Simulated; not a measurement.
# HoFe3B2, PBE: a self-consistent calculation at fixed positions

Program: an electronic-structure code (development build), plane waves with its own PAW datasets. The cell is a known structure type with other elements put in, then strained and with its atoms displaced. It was generated, and needn't be a real material.

## Input

Lengths are in Å, energies in eV and positions fractional. Keys for the starting density, mixing and convergence are left out.

```yaml
crystal:
  lattice:
    - [2.543478, 4.348022, -0.008044]
    - [-2.517523, 4.333037, -0.011349]
    - [0.001961, -0.006643, 2.980312]
  atoms:
    - { symbol: Ho, position: [0.032447, 0.013439, 0.075971] }
    - { symbol: Fe, position: [0.488852, 0.546906, 0.475379] }
    - { symbol: Fe, position: [0.495045, 0.005877, 0.537948] }
    - { symbol: Fe, position: [0.995203, 0.504192, 0.501821] }
    - { symbol: B, position: [0.325424, 0.336705, 0.020137] }
    - { symbol: B, position: [0.665883, 0.678661, 0.033788] }
kpoints:
  mp_grid: { grid: [4, 4, 6], shift: [0.5, 0.5, 0.5] }
magnetization:
  spin_polarized: true
scf:
  occupations: { method: fermi_dirac }
hamiltonian:
  pseudopotentials: { kind: paw }
  xc: pbe
basis:
  ecutwfc: 420
```

## Result

- Free energy: -25073.8018 eV per cell, -4178.9670 eV per atom (its zero depends on the PAW datasets)
- Energy extrapolated to zero smearing: -25073.6791 eV per cell
- Valence electrons: 75
- k-points at the start of the run: 48
- Spin: collinear
- Total spin moment of the cell: about 6.5 μB

Electrons near each atom are the smooth valence density's integral over a sphere (radii in Å: Ho 1.40, Fe 1.40, B 1.15). The spheres may overlap, only waves up to 11 Å⁻¹ are summed, and the values aren't ionic charges. The spin moments are the program's own, from other spheres that don't overlap.

| Atom | Electrons | Spin moment, μB |
|---|---|---|
| Ho 1 | 19.20 | 3.70 |
| Fe 2 | 16.52 | 0.99 |
| Fe 3 | 16.54 | 1.04 |
| Fe 4 | 16.49 | 0.83 |
| B 5 | 3.08 | -0.07 |
| B 6 | 3.32 | -0.05 |

Long-wave Fourier components of the smooth valence density, as its integral over the cell times exp(-iG·r), in electrons:

| h k l | d, Å | Re | Im |
|---|---|---|---|
| 1 0 0 | 4.383 | 0.78 | -4.41 |
| 0 1 0 | 4.361 | 1.61 | 2.49 |
| 1 1 0 | 4.340 | -0.22 | -7.70 |
| 0 0 1 | 2.980 | -19.1 | -5.64 |
| 1 -1 0 | 2.530 | 2.80 | 1.11 |
| 2 1 0 | 2.518 | 2.20 | -4.00 |
| 1 2 0 | 2.506 | 3.98 | 0.91 |
| 1 0 -1 | 2.466 | 19.8 | 4.35 |
| 0 1 -1 | 2.465 | 18.9 | -2.29 |
| 1 0 1 | 2.463 | 17.7 | -7.12 |
| 1 1 -1 | 2.462 | 20.9 | 8.25 |
| 0 1 1 | 2.457 | 19.3 | -4.95 |
| 1 1 1 | 2.452 | 16.9 | -9.53 |
| 2 0 0 | 2.192 | 35.8 | -1.76 |

This state isn't known to be the ground state. An open f shell has many self-consistent states, and a run often ends in a higher one.
